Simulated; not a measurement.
# Cl6Sc2Cs2, PBE: a self-consistent calculation at fixed positions

Program: an electronic-structure code (development build), plane waves with its own PAW datasets. The cell is strained, with displaced atoms. It was generated, and needn't be a real material.

## Input

Lengths are in Å, energies in eV and positions fractional. Keys for the starting density, mixing and convergence are left out.

```yaml
crystal:
  lattice:
    - [7.19033, 0.205335, 0.061721]
    - [-3.417339, 6.191557, -0.158129]
    - [0.050762, -0.120865, 6.015936]
  atoms:
    - { symbol: Cl, position: [0.149874, 0.830502, 0.248164] }
    - { symbol: Cl, position: [0.314847, 0.157687, 0.745566] }
    - { symbol: Cl, position: [0.15736, 0.31146, 0.256617] }
    - { symbol: Cl, position: [0.849463, 0.161344, 0.740017] }
    - { symbol: Cl, position: [0.682515, 0.847852, 0.245577] }
    - { symbol: Cl, position: [0.852645, 0.695692, 0.75839] }
    - { symbol: Sc, position: [0.002988, 0.003789, 0.008579] }
    - { symbol: Sc, position: [0.999197, 0.005392, 0.500335] }
    - { symbol: Cs, position: [0.338331, 0.678486, 0.739206] }
    - { symbol: Cs, position: [0.669097, 0.328034, 0.257969] }
kpoints:
  mp_grid: { grid: [3, 3, 3], shift: [0.5, 0.5, 0.5] }
magnetization:
  spin_polarized: false
scf:
  occupations: { method: fermi_dirac }
  lower_state_search: "off"
hamiltonian:
  pseudopotentials: { kind: paw }
  xc: pbe
basis:
  ecutwfc: 420
```

## Result

- Free energy: -22109.2647 eV per cell, -2210.9265 eV per atom (its zero depends on the PAW datasets)
- Energy extrapolated to zero smearing: -22109.1752 eV per cell
- Valence electrons: 82
- k-points at the start of the run: 14
- Spin: not polarised

Electrons near each atom are the smooth valence density's integral over a sphere (radii in Å: Cl 1.28, Sc 1.40, Cs 1.40). The spheres may overlap, only waves up to 11 Å⁻¹ are summed, and the values aren't ionic charges.

| Atom | Electrons |
|---|---|
| Cl 1 | 6.31 |
| Cl 2 | 6.29 |
| Cl 3 | 6.33 |
| Cl 4 | 6.34 |
| Cl 5 | 6.29 |
| Cl 6 | 6.31 |
| Sc 7 | 9.94 |
| Sc 8 | 9.98 |
| Cs 9 | 6.69 |
| Cs 10 | 6.69 |

Long-wave Fourier components of the smooth valence density, as its integral over the cell times exp(-iG·r), in electrons:

| h k l | d, Å | Re | Im |
|---|---|---|---|
| 1 0 0 | 6.394 | 21.2 | -0.22 |
| 0 1 0 | 6.283 | 21.3 | -0.27 |
| 1 -1 0 | 6.086 | 19.7 | 0.64 |
| 0 0 1 | 6.011 | -1.03 | -0.50 |
| 0 1 -1 | 4.435 | 1.58 | 0.99 |
| 1 0 -1 | 4.389 | -1.38 | 0.55 |
| 1 0 1 | 4.371 | 1.73 | -0.09 |
| 1 -1 1 | 4.356 | -0.34 | -0.90 |
| 0 1 1 | 4.257 | -1.20 | 1.04 |
| 1 -1 -1 | 4.202 | 1.09 | -0.82 |
| 1 1 0 | 3.712 | 14.8 | -0.10 |
| 2 -1 0 | 3.590 | 14.3 | -0.45 |
| 1 -2 0 | 3.531 | 14.0 | 1.57 |
| 2 0 0 | 3.197 | 0.11 | 0.03 |

This state isn't known to be the ground state.
